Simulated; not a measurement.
# Rb2F6Ge, r2SCAN: a self-consistent calculation at fixed positions

Program: an electronic-structure code (development build), plane waves with its own PAW datasets. The cell is a known structure type with other elements put in, at an estimated volume, with no exact symmetry. It was generated, and needn't be a real material.

## Input

Lengths are in Å, energies in eV and positions fractional. Keys for the starting density, mixing and convergence are left out.

```yaml
crystal:
  lattice:
    - [5.80123202, -0.08832542, -0.09226101]
    - [-2.97710781, 5.16165323, -0.00425712]
    - [-0.0759324, -0.04788529, 4.79688154]
  atoms:
    - { symbol: Rb, position: [0.319397, 0.670115, 0.675538] }
    - { symbol: Rb, position: [0.634827, 0.305012, 0.259497] }
    - { symbol: F, position: [0.143569, 0.853217, 0.208957] }
    - { symbol: F, position: [0.139825, 0.2947, 0.204521] }
    - { symbol: F, position: [0.707832, 0.879501, 0.217342] }
    - { symbol: F, position: [0.842905, 0.145931, 0.770803] }
    - { symbol: F, position: [0.272172, 0.128875, 0.794551] }
    - { symbol: F, position: [0.859791, 0.703326, 0.781769] }
    - { symbol: Ge, position: [0.9772, 0.970617, 0.030729] }
kpoints:
  mp_grid: { grid: [4, 4, 4], shift: [0.5, 0.0, 0.0] }
magnetization:
  spin_polarized: false
scf:
  occupations: { method: fermi_dirac }
  lower_state_search: "off"
hamiltonian:
  pseudopotentials: { kind: paw }
  xc: r2scan
basis:
  ecutwfc: 500
```

## Result

- Free energy: -15725.9767 eV per cell, -1747.3307 eV per atom (its zero depends on the PAW datasets)
- Energy extrapolated to zero smearing: -15725.9767 eV per cell
- Valence electrons: 74
- k-points at the start of the run: 32
- Spin: not polarised

Electrons near each atom are the smooth valence density's integral over a sphere (radii in Å: Rb 1.40, F 0.96, Ge 1.40). The spheres may overlap, only waves up to 11 Å⁻¹ are summed, and the values aren't ionic charges.

| Atom | Electrons |
|---|---|
| Rb 1 | 7.46 |
| Rb 2 | 7.47 |
| F 3 | 6.86 |
| F 4 | 6.77 |
| F 5 | 6.85 |
| F 6 | 6.73 |
| F 7 | 6.76 |
| F 8 | 6.77 |
| Ge 9 | 15.61 |

Long-wave Fourier components of the smooth valence density, as its integral over the cell times exp(-iG·r), in electrons:

| h k l | d, Å | Re | Im |
|---|---|---|---|
| 0 1 0 | 5.115 | 19.5 | 1.27 |
| 1 -1 0 | 5.111 | 15.2 | -0.45 |
| 1 0 0 | 4.979 | 17.7 | 0.77 |
| 0 0 1 | 4.794 | 16.6 | -2.48 |
| 0 1 -1 | 3.534 | 15.5 | 2.41 |
| 1 -1 -1 | 3.529 | 14.0 | -0.69 |
| 1 0 -1 | 3.520 | 12.6 | 1.88 |
| 1 -1 1 | 3.466 | 13.8 | -4.36 |
| 0 1 1 | 3.463 | 11.5 | -2.66 |
| 1 0 1 | 3.390 | 14.2 | 1.73 |
| 1 -2 0 | 2.979 | 7.19 | -1.23 |
| 1 1 0 | 2.901 | 8.28 | 4.79 |
| 2 -1 0 | 2.898 | 7.58 | 0.17 |
| 0 2 0 | 2.558 | -7.29 | 2.33 |

This state isn't known to be the ground state.
